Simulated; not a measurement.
# O8P2In2, a composed functional: a self-consistent calculation at fixed positions

Program: an electronic-structure code (development build), plane waves with its own PAW datasets. The cell is a slab in vacuum. It was generated, and needn't be a real material.

## Input

Lengths are in Å, energies in eV and positions fractional. Keys for the starting density, mixing and convergence are left out.

```yaml
crystal:
  lattice:
    - [4.652579, 0.0, 0.0]
    - [-1.747803, 4.341088, 0.0]
    - [0.0, 0.0, 14.506962]
  atoms:
    - { symbol: O, position: [0.734823, 0.778423, 0.172737] }
    - { symbol: O, position: [0.285288, 0.239446, 0.407998] }
    - { symbol: O, position: [0.76193, 0.697066, 0.424] }
    - { symbol: O, position: [0.239029, 0.224706, 0.182731] }
    - { symbol: P, position: [0.391993, 0.66388, 0.192913] }
    - { symbol: P, position: [0.630649, 0.323643, 0.424519] }
    - { symbol: In, position: [0.987768, 0.999468, 0.304758] }
    - { symbol: In, position: [0.054161, 0.93407, 0.081651] }
    - { symbol: O, position: [0.243848, 0.780013, 0.268016] }
    - { symbol: O, position: [0.743967, 0.205189, 0.038275] }
    - { symbol: O, position: [0.777686, 0.275353, 0.330042] }
    - { symbol: O, position: [0.237238, 0.723861, 0.107398] }
kpoints:
  mp_grid: { grid: [4, 4, 1], shift: [0.5, 0.0, 0.0] }
magnetization:
  spin_polarized: false
scf:
  occupations: { method: fermi_dirac }
  lower_state_search: "off"
hamiltonian:
  pseudopotentials: { kind: paw }
  xc: { exchange: r2scan, correlation: pbesol }
basis:
  ecutwfc: 500
```

## Result

- Free energy: -17314.1634 eV per cell, -1442.8470 eV per atom (its zero depends on the PAW datasets)
- Energy extrapolated to zero smearing: -17314.0151 eV per cell
- Valence electrons: 84
- k-points at the start of the run: 8
- Spin: not polarised

Electrons near each atom are the smooth valence density's integral over a sphere (radii in Å: O 0.95, P 1.39, In 1.40). The spheres may overlap, only waves up to 11 Å⁻¹ are summed, and the values aren't ionic charges.

| Atom | Electrons |
|---|---|
| O 1 | 6.07 |
| O 2 | 5.93 |
| O 3 | 5.78 |
| O 4 | 5.79 |
| P 5 | 9.04 |
| P 6 | 7.62 |
| In 7 | 11.98 |
| In 8 | 13.04 |
| O 9 | 6.06 |
| O 10 | 5.36 |
| O 11 | 5.94 |
| O 12 | 6.38 |

Long-wave Fourier components of the smooth valence density, as the integral over the cell of the density times exp(-iG·r), in electrons:

| h k l | d, Å | Re | Im |
|---|---|---|---|
| 0 0 1 | 14.507 | 5.97 | -57.4 |
| 0 0 2 | 7.253 | -7.20 | -3.10 |
| 0 0 3 | 4.836 | 4.19 | -18.1 |
| 0 1 0 | 4.341 | 16.8 | 3.41 |
| 1 0 0 | 4.316 | 14.9 | -2.09 |
| 0 1 1 | 4.159 | 12.5 | -5.04 |
| 0 1 -1 | 4.159 | 3.18 | 19.4 |
| 1 0 1 | 4.137 | 0.66 | -17.1 |
| 1 0 -1 | 4.137 | 10.3 | 5.00 |
| 1 -1 0 | 3.867 | 13.5 | -7.22 |
| 1 -1 1 | 3.736 | -9.22 | -8.28 |
| 1 -1 -1 | 3.736 | -3.76 | 12.9 |
| 0 1 2 | 3.725 | 8.96 | -8.89 |
| 0 1 -2 | 3.725 | -16.2 | -0.74 |

This state isn't known to be the ground state.
